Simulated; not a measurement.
# Pt2CdSr2, PBE: a self-consistent calculation at fixed positions

Program: an electronic-structure code (development build), plane waves with its own PAW datasets. The cell is strained, with displaced atoms. It was generated, and needn't be a real material.

## Input

Lengths are in Å, energies in eV and positions fractional. Keys for the starting density, mixing and convergence are left out.

```yaml
crystal:
  lattice:
    - [-2.228502, 2.999817, 4.655248]
    - [4.585593, 0.021891, 0.049676]
    - [2.256996, 3.053128, -4.675546]
  atoms:
    - { symbol: Pt, position: [0.759662, 0.518993, 0.73383] }
    - { symbol: Pt, position: [0.262399, 0.497935, 0.236126] }
    - { symbol: Cd, position: [0.007796, 0.992537, 0.003647] }
    - { symbol: Sr, position: [0.705491, 0.203495, 0.304621] }
    - { symbol: Sr, position: [0.306152, 0.784121, 0.720831] }
kpoints:
  mp_grid: { grid: [4, 4, 4], shift: [0.5, 0.0, 0.0] }
magnetization:
  spin_polarized: false
scf:
  occupations: { method: gaussian, width: 0.1563 }
  lower_state_search: "off"
hamiltonian:
  pseudopotentials: { kind: paw }
  xc: pbe
basis:
  ecutwfc: 420
```

## Result

- Free energy: -40392.3590 eV per cell, -8078.4718 eV per atom (its zero depends on the PAW datasets)
- Energy extrapolated to zero smearing: -40392.3374 eV per cell
- Valence electrons: 76
- k-points at the start of the run: 32
- Spin: not polarised

Electrons near each atom are the smooth valence density's integral over a sphere (radii in Å: Pt 1.40, Cd 1.40, Sr 1.40). The spheres may overlap, only waves up to 11 Å⁻¹ are summed, and the values aren't ionic charges.

| Atom | Electrons |
|---|---|
| Pt 1 | 16.88 |
| Pt 2 | 16.90 |
| Cd 3 | 18.87 |
| Sr 4 | 8.05 |
| Sr 5 | 8.06 |

Long-wave Fourier components of the smooth valence density, as its integral over the cell times exp(-iG·r), in electrons:

| h k l | d, Å | Re | Im |
|---|---|---|---|
| 0 0 1 | 5.101 | 13.2 | -0.13 |
| 1 0 0 | 5.070 | 12.3 | -0.64 |
| 1 0 -1 | 4.689 | 34.1 | -5.74 |
| 0 1 0 | 4.154 | -8.34 | 2.37 |
| 1 -1 -1 | 4.084 | -7.26 | 1.90 |
| 0 1 1 | 3.672 | 2.17 | 0.77 |
| 1 -1 0 | 3.638 | 5.63 | -0.62 |
| 1 0 1 | 3.026 | 0.91 | -2.62 |
| 1 1 0 | 2.909 | 19.5 | 0.14 |
| 0 1 -1 | 2.904 | 22.3 | 1.60 |
| 1 -1 -2 | 2.873 | 19.1 | 0.22 |
| 2 -1 -1 | 2.845 | 21.4 | -2.08 |
| 1 0 -2 | 2.785 | 18.9 | 0.73 |
| 2 0 -1 | 2.770 | 19.0 | -0.88 |

This state isn't known to be the ground state.
